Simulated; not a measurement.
# Mg3Se2Si2, a composed functional: a self-consistent calculation at fixed positions

Program: an electronic-structure code (development build), plane waves with its own PAW datasets. The cell is a crystal's, with a point defect. It was generated, and needn't be a real material.

## Input

Lengths are in Å, energies in eV and positions fractional. Keys for the starting density, mixing and convergence are left out.

```yaml
crystal:
  lattice:
    - [2.165257, 3.92849, 0.021143]
    - [-2.219657, 3.959898, 0.092901]
    - [-0.144091, 0.132213, 8.783091]
  atoms:
    - { symbol: Mg, position: [0.343433, 0.353423, 0.571191] }
    - { symbol: Mg, position: [0.70394, 0.598115, 0.084735] }
    - { symbol: Mg, position: [0.342129, 0.331506, 0.940306] }
    - { symbol: Se, position: [0.29625, 0.368845, 0.274744] }
    - { symbol: Se, position: [0.616844, 0.754892, 0.751123] }
    - { symbol: Si, position: [0.082603, 0.923337, 0.260525] }
    - { symbol: Si, position: [0.06541, 0.956458, 0.766371] }
kpoints:
  mp_grid: { grid: [5, 5, 2], shift: [0.0, 0.0, 0.0] }
magnetization:
  spin_polarized: false
scf:
  occupations: { method: fermi_dirac }
  lower_state_search: "off"
hamiltonian:
  pseudopotentials: { kind: paw }
  xc: { exchange: { rpbe: 0.63, rpw86: 0.37 }, correlation: lyp }
basis:
  ecutwfc: 420
```

## Result

- Free energy: -18042.9948 eV per cell, -2577.5707 eV per atom (its zero depends on the PAW datasets)
- Energy extrapolated to zero smearing: -18042.9388 eV per cell
- Valence electrons: 70
- k-points at the start of the run: 26
- Spin: not polarised

Electrons near each atom are the smooth valence density's integral over a sphere (radii in Å: Mg 1.40, Se 1.40, Si 1.40). The spheres may overlap, only waves up to 11 Å⁻¹ are summed, and the values aren't ionic charges.

| Atom | Electrons |
|---|---|
| Mg 1 | 8.83 |
| Mg 2 | 8.94 |
| Mg 3 | 8.97 |
| Se 4 | 15.26 |
| Se 5 | 15.27 |
| Si 6 | 3.36 |
| Si 7 | 3.50 |

Long-wave Fourier components of the smooth valence density, as its integral over the cell times exp(-iG·r), in electrons:

| h k l | d, Å | Re | Im |
|---|---|---|---|
| 0 0 1 | 8.777 | 6.33 | 2.91 |
| 0 0 2 | 4.388 | -14.9 | -2.99 |
| 1 1 0 | 3.943 | -19.9 | 8.36 |
| 0 1 0 | 3.853 | -19.5 | -3.85 |
| 1 0 0 | 3.809 | -20.1 | -10.8 |
| 1 1 1 | 3.636 | 7.84 | -11.6 |
| 0 1 1 | 3.585 | -16.6 | 12.9 |
| 1 1 -1 | 3.558 | -12.0 | -4.67 |
| 1 0 -1 | 3.513 | 9.35 | 15.4 |
| 1 0 1 | 3.477 | -12.1 | 0.21 |
| 0 1 -1 | 3.474 | 9.68 | -3.78 |
| 1 1 2 | 2.976 | -1.94 | 4.68 |
| 0 1 2 | 2.959 | 2.40 | -6.04 |
| 0 0 3 | 2.926 | 5.85 | 4.93 |

This state isn't known to be the ground state.
